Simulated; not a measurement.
# CeP, PBE +U: a self-consistent calculation at fixed positions

Program: an electronic-structure code (development build), plane waves with its own PAW datasets. The cell is a known structure type with other elements put in, at an estimated volume. It was generated, and needn't be a real material.

## Input

Lengths are in Å, energies in eV and positions fractional. Keys for the starting density, mixing and convergence are left out.

```yaml
crystal:
  lattice:
    - [0.0, 2.92769574, 2.92769574]
    - [2.92769574, 0.0, 2.92769574]
    - [2.92769574, 2.92769574, 0.0]
  atoms:
    - { symbol: Ce, position: [0.0, 0.0, 0.0], spin: 1.0 }
    - { symbol: P, position: [0.5, 0.5, 0.5] }
kpoints:
  mp_grid: { grid: [5, 5, 5], shift: [0.0, 0.0, 0.0] }
magnetization:
  spin_polarized: true
scf:
  occupations: { method: fermi_dirac, width: 0.0442 }
hamiltonian:
  pseudopotentials: { kind: paw }
  xc: pbe
  hubbard:
    projectors: all-electron-ortho-atomic
    sites: [{ species: Ce, l: f, u_eff: 6.05 }]
basis:
  ecutwfc: 420
```

## Result

- Free energy: -7333.5203 eV per cell, -3666.7601 eV per atom (its zero depends on the PAW datasets)
- Energy extrapolated to zero smearing: -7333.5188 eV per cell
- Valence electrons: 17
- k-points at the start of the run: 63 (the crystal's symmetry wasn't imposed)
- Spin: collinear
- Total spin moment of the cell: about 1.0 μB

Electrons near each atom are the smooth valence density's integral over a sphere (radii in Å: Ce 1.40, P 1.39). The spheres may overlap, only waves up to 11 Å⁻¹ are summed, and the values aren't ionic charges. The spin moments are the program's own, from other spheres that don't overlap.

| Atom | Electrons | Spin moment, μB |
|---|---|---|
| Ce 1 | 9.33 | 0.97 |
| P 2 | 4.60 | -0.04 |

Eigenvalues of the Hubbard occupation matrices (spin up; spin down):

- Ce 1 4f: 0.00 0.00 0.00 0.01 0.01 0.01 0.99; 0.00 0.00 0.00 0.00 0.01 0.01 0.01

Long-wave Fourier components of the smooth valence density, as its integral over the cell times exp(-iG·r), in electrons:

| h k l | d, Å | Re | Im |
|---|---|---|---|
| 0 0 1 | 3.381 | 3.16 | 0.00 |
| 0 1 0 | 3.381 | 3.16 | 0.00 |
| 1 0 0 | 3.381 | 3.16 | 0.00 |
| 1 1 1 | 3.381 | 3.15 | 0.00 |
| 0 1 1 | 2.928 | 6.14 | 0.00 |
| 1 0 1 | 2.928 | 6.14 | 0.00 |
| 1 1 0 | 2.928 | 6.13 | 0.00 |
| 0 1 -1 | 2.070 | 2.19 | 0.00 |
| 1 0 -1 | 2.070 | 2.19 | 0.00 |
| 1 1 2 | 2.070 | 2.14 | 0.00 |
| 1 2 1 | 2.070 | 2.19 | 0.00 |
| 1 -1 0 | 2.070 | 2.13 | 0.00 |
| 2 1 1 | 2.070 | 2.19 | 0.00 |
| 0 1 2 | 1.766 | 0.79 | 0.00 |

This state isn't known to be the ground state. An open f shell has many self-consistent states, and a run often ends in a higher one.
